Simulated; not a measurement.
# Cl8Na4Ir2, a composed functional: a self-consistent calculation at fixed positions

Program: an electronic-structure code (development build), plane waves with its own PAW datasets. The cell is a known structure type with other elements put in, then strained and with its atoms displaced. It was generated, and needn't be a real material.

## Input

Lengths are in Å, energies in eV and positions fractional. Keys for the starting density, mixing and convergence are left out.

```yaml
crystal:
  lattice:
    - [6.888961, -0.004095, -0.053656]
    - [-0.007072, 12.004458, 0.136922]
    - [-0.029804, 0.044038, 3.655369]
  atoms:
    - { symbol: Cl, position: [0.23423, 0.546448, 0.984464] }
    - { symbol: Cl, position: [0.770431, 0.450605, 0.978402] }
    - { symbol: Cl, position: [0.741163, 0.955775, 0.97295] }
    - { symbol: Cl, position: [0.267516, 0.05296, 0.995335] }
    - { symbol: Cl, position: [0.124403, 0.301399, 0.494309] }
    - { symbol: Cl, position: [0.864056, 0.704911, 0.513777] }
    - { symbol: Cl, position: [0.62419, 0.199704, 0.497213] }
    - { symbol: Cl, position: [0.370091, 0.799684, 0.504499] }
    - { symbol: Na, position: [0.416135, 0.314944, 0.996299] }
    - { symbol: Na, position: [0.57778, 0.684517, 0.021059] }
    - { symbol: Na, position: [0.91731, 0.187026, 0.013993] }
    - { symbol: Na, position: [0.081345, 0.823672, 0.977468] }
    - { symbol: Ir, position: [0.003267, 0.498904, 0.505369] }
    - { symbol: Ir, position: [0.500102, 0.003819, 0.505836] }
kpoints:
  mp_grid: { grid: [3, 2, 5], shift: [0.5, 0.0, 0.5] }
magnetization:
  spin_polarized: false
scf:
  occupations: { method: cold, width: 0.0705 }
  lower_state_search: "off"
hamiltonian:
  pseudopotentials: { kind: paw }
  xc: { exchange: slater, correlation: vwn5 }
basis:
  ecutwfc: 420
```

## Result

- Free energy: -37561.7617 eV per cell, -2682.9830 eV per atom (its zero depends on the PAW datasets)
- Energy extrapolated to zero smearing: -37561.7591 eV per cell
- Valence electrons: 126
- k-points at the start of the run: 16
- Spin: not polarised

Electrons near each atom are the smooth valence density's integral over a sphere (radii in Å: Cl 1.28, Na 1.40, Ir 1.40). The spheres may overlap, only waves up to 11 Å⁻¹ are summed, and the values aren't ionic charges.

| Atom | Electrons |
|---|---|
| Cl 1 | 6.20 |
| Cl 2 | 6.19 |
| Cl 3 | 6.19 |
| Cl 4 | 6.19 |
| Cl 5 | 6.22 |
| Cl 6 | 6.19 |
| Cl 7 | 6.22 |
| Cl 8 | 6.20 |
| Na 9 | 8.30 |
| Na 10 | 8.31 |
| Na 11 | 8.31 |
| Na 12 | 8.29 |
| Ir 13 | 15.73 |
| Ir 14 | 15.72 |

Long-wave Fourier components of the smooth valence density, as its integral over the cell times exp(-iG·r), in electrons:

| h k l | d, Å | Re | Im |
|---|---|---|---|
| 0 1 0 | 12.002 | 0.43 | -1.12 |
| 1 0 0 | 6.888 | 0.15 | -0.34 |
| 0 2 0 | 6.001 | 7.68 | 0.17 |
| 1 -1 0 | 5.977 | -24.8 | 0.50 |
| 1 1 0 | 5.972 | -25.3 | 0.31 |
| 1 -2 0 | 4.527 | -7.29 | -2.86 |
| 1 2 0 | 4.523 | 8.81 | 1.81 |
| 0 3 0 | 4.001 | -0.51 | -0.80 |
| 0 0 1 | 3.654 | 4.92 | 2.61 |
| 0 1 1 | 3.519 | -1.10 | 0.06 |
| 0 1 -1 | 3.473 | 1.36 | -0.68 |
| 1 -3 0 | 3.461 | -37.7 | -0.73 |
| 1 3 0 | 3.458 | -36.7 | 2.59 |
| 2 0 0 | 3.444 | 19.8 | 0.52 |

This state isn't known to be the ground state.
